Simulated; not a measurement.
# Mn2P2Rb2, HSE06: a self-consistent calculation at fixed positions

Program: an electronic-structure code (development build), plane waves with its own PAW datasets. The cell is strained, with displaced atoms. It was generated, and needn't be a real material.

## Input

Lengths are in Å, energies in eV and positions fractional. Keys for the starting density, mixing and convergence are left out.

```yaml
crystal:
  lattice:
    - [4.265828, -0.011609, 0.003878]
    - [-0.011609, 4.284887, -0.010759]
    - [0.007231, -0.020062, 7.956829]
  atoms:
    - { symbol: Mn, position: [0.982342, 0.993832, 0.002623], spin: 4.5 }
    - { symbol: Mn, position: [0.495026, 0.497921, 0.998685], spin: 4.5 }
    - { symbol: P, position: [0.007184, 0.50704, 0.171054], spin: 0.0 }
    - { symbol: P, position: [0.4926, 0.011769, 0.82134], spin: 0.0 }
    - { symbol: Rb, position: [0.017219, 0.508717, 0.636127], spin: 0.0 }
    - { symbol: Rb, position: [0.515256, 0.010874, 0.352266], spin: 0.0 }
kpoints:
  mp_grid: { grid: [4, 4, 3], shift: [0, 0, 0] }
magnetization:
  spin_polarized: true
scf:
  occupations: { method: gaussian, width: 0.2779 }
hamiltonian:
  pseudopotentials: { kind: paw }
  xc: hse06
basis:
  ecutwfc: 420
```

## Result

- Free energy: -15851.6198 eV per cell, -2641.9366 eV per atom (its zero depends on the PAW datasets)
- Energy extrapolated to zero smearing: -15851.6198 eV per cell
- Valence electrons: 58
- k-points at the start of the run: 26
- Spin: collinear
- Total spin moment of the cell: about 0.0 μB

Electrons near each atom are the smooth valence density's integral over a sphere (radii in Å: Mn 1.40, P 1.39, Rb 1.40). The spheres may overlap, only waves up to 11 Å⁻¹ are summed, and the values aren't ionic charges. The spin moments are the program's own, from other spheres that don't overlap.

| Atom | Electrons | Spin moment, μB |
|---|---|---|
| Mn 1 | 14.10 | 4.18 |
| Mn 2 | 14.11 | -4.18 |
| P 3 | 4.64 | 0.00 |
| P 4 | 4.59 | 0.00 |
| Rb 5 | 7.50 | 0.00 |
| Rb 6 | 7.51 | 0.00 |

Long-wave Fourier components of the smooth valence density, as the integral over the cell of the density times exp(-iG·r), in electrons:

| h k l | d, Å | Re | Im |
|---|---|---|---|
| 0 0 1 | 7.957 | 22.4 | -0.36 |
| 0 1 0 | 4.285 | -0.02 | 0.14 |
| 1 0 0 | 4.266 | -0.07 | 0.61 |
| 0 0 2 | 3.978 | 17.7 | -0.54 |
| 0 1 -1 | 3.780 | 0.38 | 3.82 |
| 0 1 1 | 3.765 | -0.03 | -3.23 |
| 1 0 1 | 3.762 | 0.62 | 3.81 |
| 1 0 -1 | 3.757 | -1.11 | -2.05 |
| 1 -1 0 | 3.031 | 8.45 | 1.05 |
| 1 1 0 | 3.015 | 8.50 | 3.60 |
| 0 1 -2 | 2.923 | -1.37 | -9.71 |
| 1 0 2 | 2.912 | -0.13 | -10.1 |
| 0 1 2 | 2.908 | -0.04 | 10.3 |
| 1 0 -2 | 2.907 | 1.39 | 11.8 |

This state isn't known to be the ground state.
